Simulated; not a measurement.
# Eu2H4, PBE: a self-consistent calculation at fixed positions

Program: an electronic-structure code (development build), plane waves with its own PAW datasets. The cell is a slab in vacuum. It was generated, and needn't be a real material.

## Input

Lengths are in Å, energies in eV and positions fractional. Keys for the starting density, mixing and convergence are left out.

```yaml
crystal:
  lattice:
    - [3.985112, 0.0, 0.0]
    - [0.024036, 3.994344, 0.0]
    - [0.0, 0.0, 21.14903926]
  atoms:
    - { symbol: Eu, position: [0.632135, 0.649617, 0.47099426] }
    - { symbol: Eu, position: [0.133898, 0.101258, 0.59809049] }
    - { symbol: H, position: [0.617469, 0.113877, 0.40354253] }
    - { symbol: H, position: [0.137872, 0.614249, 0.53576096] }
    - { symbol: H, position: [0.112146, 0.60185, 0.40190951] }
    - { symbol: H, position: [0.621197, 0.11578, 0.53748085] }
kpoints:
  mp_grid: { grid: [5, 5, 1], shift: [0.5, 0.5, 0.0] }
magnetization:
  spin_polarized: false
scf:
  occupations: { method: cold, width: 0.1193 }
  lower_state_search: "off"
hamiltonian:
  pseudopotentials: { kind: paw }
  xc: pbe
efield:
  axis: 3
  dipole_correction: true
basis:
  ecutwfc: 420
```

## Result

- Free energy: -17582.0104 eV per cell, -2930.3351 eV per atom (its zero depends on the PAW datasets)
- Energy extrapolated to zero smearing: -17582.0007 eV per cell
- Valence electrons: 38
- k-points at the start of the run: 13
- Spin: not polarised

Electrons near each atom are the smooth valence density's integral over a sphere (radii in Å: Eu 1.40, H 0.66). The spheres may overlap, only waves up to 11 Å⁻¹ are summed, and the values aren't ionic charges.

| Atom | Electrons |
|---|---|
| Eu 1 | 14.61 |
| Eu 2 | 14.70 |
| H 3 | 0.57 |
| H 4 | 0.66 |
| H 5 | 0.57 |
| H 6 | 0.66 |

Long-wave Fourier components of the smooth valence density, as its integral over the cell times exp(-iG·r), in electrons:

| h k l | d, Å | Re | Im |
|---|---|---|---|
| 0 0 1 | 21.149 | -33.7 | 5.87 |
| 0 0 2 | 10.575 | 22.6 | -8.32 |
| 0 0 3 | 7.050 | -9.59 | 5.98 |
| 0 0 4 | 5.287 | -0.83 | 0.09 |
| 0 0 5 | 4.230 | 5.94 | -7.34 |
| 0 1 0 | 3.994 | 2.44 | 2.52 |
| 1 0 0 | 3.985 | -0.20 | -0.08 |
| 0 1 1 | 3.925 | 4.74 | 3.01 |
| 0 1 -1 | 3.925 | -6.44 | -10.2 |
| 1 0 1 | 3.916 | 7.98 | 4.43 |
| 1 0 -1 | 3.916 | -5.02 | -7.13 |
| 0 1 2 | 3.737 | -12.6 | -4.65 |
| 0 1 -2 | 3.737 | 6.27 | 17.2 |
| 1 0 2 | 3.729 | -15.5 | -4.73 |

This state isn't known to be the ground state.
